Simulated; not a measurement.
# DyB6, PBE: a self-consistent calculation at fixed positions

Program: an electronic-structure code (development build), plane waves with its own PAW datasets. The cell is a known structure type with other elements put in, at an estimated volume. It was generated, and needn't be a real material.

## Input

Lengths are in Å, energies in eV and positions fractional. Keys for the starting density, mixing and convergence are left out.

```yaml
crystal:
  lattice:
    - [4.02298848, 0.0, 0.0]
    - [0.0, 4.02298848, 0.0]
    - [0.0, 0.0, 4.02298848]
  atoms:
    - { symbol: Dy, position: [0.5, 0.5, 0.5] }
    - { symbol: B, position: [0.0, 0.0, 0.2989] }
    - { symbol: B, position: [0.0, 0.0, 0.7011] }
    - { symbol: B, position: [0.2989, 0.0, 0.0] }
    - { symbol: B, position: [0.7011, 0.0, 0.0] }
    - { symbol: B, position: [0.0, 0.2989, 0.0] }
    - { symbol: B, position: [0.0, 0.7011, 0.0] }
kpoints:
  mp_grid: { grid: [5, 5, 5], shift: [0.0, 0.0, 0.0] }
magnetization:
  spin_polarized: true
scf:
  occupations: { method: fermi_dirac }
hamiltonian:
  pseudopotentials: { kind: paw }
  xc: pbe
basis:
  ecutwfc: 420
```

## Result

- Free energy: -11543.9425 eV per cell, -1649.1346 eV per atom (its zero depends on the PAW datasets)
- Energy extrapolated to zero smearing: -11543.8789 eV per cell
- Valence electrons: 38
- k-points at the start of the run: 63 (the crystal's symmetry wasn't imposed)
- Spin: collinear
- Total spin moment of the cell: about 4.6 μB

Electrons near each atom are the smooth valence density's integral over a sphere (radii in Å: Dy 1.40, B 1.15). The spheres may overlap, only waves up to 11 Å⁻¹ are summed, and the values aren't ionic charges. The spin moments are the program's own, from other spheres that don't overlap.

| Atom | Electrons | Spin moment, μB |
|---|---|---|
| Dy 1 | 17.76 | 4.53 |
| B 2 | 3.84 | 0.00 |
| B 3 | 3.84 | 0.00 |
| B 4 | 3.84 | 0.00 |
| B 5 | 3.84 | 0.00 |
| B 6 | 3.84 | 0.00 |
| B 7 | 3.84 | 0.00 |

Long-wave Fourier components of the smooth valence density, as its integral over the cell times exp(-iG·r), in electrons:

| h k l | d, Å | Re | Im |
|---|---|---|---|
| 0 0 1 | 4.023 | -8.14 | 0.00 |
| 0 1 0 | 4.023 | -8.14 | 0.00 |
| 1 0 0 | 4.023 | -8.14 | 0.00 |
| 0 1 1 | 2.845 | 13.2 | 0.00 |
| 0 1 -1 | 2.845 | 13.2 | 0.00 |
| 1 0 1 | 2.845 | 13.2 | 0.00 |
| 1 0 -1 | 2.845 | 13.2 | 0.00 |
| 1 1 0 | 2.845 | 13.2 | 0.00 |
| 1 -1 0 | 2.845 | 13.2 | 0.00 |
| 1 1 1 | 2.323 | -11.9 | 0.00 |
| 1 1 -1 | 2.323 | -11.9 | 0.00 |
| 1 -1 1 | 2.323 | -11.9 | 0.00 |
| 1 -1 -1 | 2.323 | -11.9 | 0.00 |
| 0 0 2 | 2.011 | 10.1 | 0.00 |

This state isn't known to be the ground state. An open f shell has many self-consistent states, and a run often ends in a higher one.
